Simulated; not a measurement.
# In2Fe2O6, PBE: a self-consistent calculation at fixed positions

Program: an electronic-structure code (development build), plane waves with its own PAW datasets. The cell matches entry 2009424 of the Crystallography Open Database, at 1.042 times its volume per atom.

## Input

Lengths are in Å, energies in eV and positions fractional. Keys for the starting density, mixing and convergence are left out.

```yaml
crystal:
  lattice:
    - [3.372791, 0.0, 0.0]
    - [-1.686396, 2.920926, 0.0]
    - [0.0, 0.0, 12.342571]
  atoms:
    - { symbol: In, position: [0.0, 0.0, 0.0] }
    - { symbol: In, position: [0.0, 0.0, 0.5] }
    - { symbol: Fe, position: [0.66667, 0.33333, 0.25] }
    - { symbol: Fe, position: [0.33333, 0.66667, 0.75] }
    - { symbol: O, position: [0.66667, 0.33333, 0.085] }
    - { symbol: O, position: [0.33333, 0.66667, 0.585] }
    - { symbol: O, position: [0.66667, 0.33333, 0.415] }
    - { symbol: O, position: [0.33333, 0.66667, 0.915] }
    - { symbol: O, position: [0.0, 0.0, 0.25] }
    - { symbol: O, position: [0.0, 0.0, 0.75] }
kpoints:
  mp_grid: { grid: [6, 6, 2], shift: [0.0, 0.0, 0.5] }
magnetization:
  spin_polarized: false
scf:
  occupations: { method: fermi_dirac }
  lower_state_search: "off"
hamiltonian:
  pseudopotentials: { kind: paw }
  xc: pbe
basis:
  ecutwfc: 420
```

## Result

- Free energy: -23558.1237 eV per cell, -2355.8124 eV per atom (its zero depends on the PAW datasets)
- Energy extrapolated to zero smearing: -23557.9231 eV per cell
- Valence electrons: 94
- k-points at the start of the run: 7
- Spin: not polarised

Electrons near each atom are the smooth valence density's integral over a sphere (radii in Å: In 1.40, Fe 1.40, O 0.95). The spheres may overlap, only waves up to 11 Å⁻¹ are summed, and the values aren't ionic charges.

| Atom | Electrons |
|---|---|
| In 1 | 11.55 |
| In 2 | 11.55 |
| Fe 3 | 16.00 |
| Fe 4 | 16.00 |
| O 5 | 5.65 |
| O 6 | 5.65 |
| O 7 | 5.65 |
| O 8 | 5.65 |
| O 9 | 5.60 |
| O 10 | 5.60 |

Long-wave Fourier components of the smooth valence density, as its integral over the cell times exp(-iG·r), in electrons:

| h k l | d, Å | Re | Im |
|---|---|---|---|
| 0 0 2 | 6.171 | -7.14 | 0.00 |
| 0 0 4 | 3.086 | 37.4 | 0.00 |
| 0 1 0 | 2.921 | 3.48 | 0.00 |
| 1 0 0 | 2.921 | 3.48 | 0.00 |
| 1 -1 0 | 2.921 | 3.48 | 0.00 |
| 1 0 1 | 2.842 | 26.7 | 0.00 |
| 1 0 -1 | 2.842 | -26.7 | 0.00 |
| 1 -1 1 | 2.842 | -26.7 | 0.00 |
| 1 -1 -1 | 2.842 | 26.7 | 0.00 |
| 0 1 1 | 2.842 | -26.7 | 0.00 |
| 0 1 -1 | 2.842 | 26.7 | 0.00 |
| 1 0 2 | 2.640 | 11.8 | 0.00 |
| 1 0 -2 | 2.640 | 11.8 | 0.00 |
| 1 -1 2 | 2.640 | 11.8 | 0.00 |

This state isn't known to be the ground state.
